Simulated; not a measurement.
# HfGa3, PBE: a self-consistent calculation at fixed positions

Program: an electronic-structure code (development build), plane waves with its own PAW datasets. The cell is disordered. It was generated, and needn't be a real material.

## Input

Lengths are in Å, energies in eV and positions fractional. Keys for the starting density, mixing and convergence are left out.

```yaml
crystal:
  lattice:
    - [3.885777, 0.345278, -0.222313]
    - [0.656807, 4.761944, -0.491002]
    - [0.185499, -0.650912, 4.231723]
  atoms:
    - { symbol: Hf, position: [0.077457, 0.609611, 0.206944] }
    - { symbol: Ga, position: [0.604532, 0.506157, 0.694901] }
    - { symbol: Ga, position: [0.197526, 0.161757, 0.550201] }
    - { symbol: Ga, position: [0.701188, 0.157412, 0.1113] }
kpoints:
  mp_grid: { grid: [5, 4, 4], shift: [0.5, 0.0, 0.0] }
magnetization:
  spin_polarized: false
scf:
  occupations: { method: fermi_dirac }
  lower_state_search: "off"
hamiltonian:
  pseudopotentials: { kind: paw }
  xc: pbe
basis:
  ecutwfc: 420
```

## Result

- Free energy: -27070.5475 eV per cell, -6767.6369 eV per atom (its zero depends on the PAW datasets)
- Energy extrapolated to zero smearing: -27070.5127 eV per cell
- Valence electrons: 65
- k-points at the start of the run: 42
- Spin: not polarised

Electrons near each atom are the smooth valence density's integral over a sphere (radii in Å: Hf 1.40, Ga 1.40). The spheres may overlap, only waves up to 11 Å⁻¹ are summed, and the values aren't ionic charges.

| Atom | Electrons |
|---|---|
| Hf 1 | 23.85 |
| Ga 2 | 12.25 |
| Ga 3 | 12.21 |
| Ga 4 | 12.17 |

Long-wave Fourier components of the smooth valence density, as its integral over the cell times exp(-iG·r), in electrons:

| h k l | d, Å | Re | Im |
|---|---|---|---|
| 0 1 0 | 4.562 | -15.6 | -4.31 |
| 0 0 1 | 4.154 | 0.01 | -13.5 |
| 1 0 0 | 3.803 | 9.68 | -3.00 |
| 0 1 -1 | 3.531 | -9.97 | 1.72 |
| 1 1 0 | 3.317 | 0.21 | 10.9 |
| 1 0 1 | 2.849 | -3.03 | -7.68 |
| 1 1 -1 | 2.807 | -21.0 | 10.4 |
| 1 0 -1 | 2.763 | 6.01 | 28.2 |
| 0 1 1 | 2.754 | 6.13 | 6.48 |
| 1 -1 0 | 2.639 | -8.41 | -7.62 |
| 1 1 1 | 2.420 | 28.7 | 22.3 |
| 1 -1 1 | 2.413 | -15.7 | 31.3 |
| 0 2 0 | 2.281 | 4.00 | -27.9 |
| 0 2 -1 | 2.244 | 13.8 | -7.68 |

This state isn't known to be the ground state.
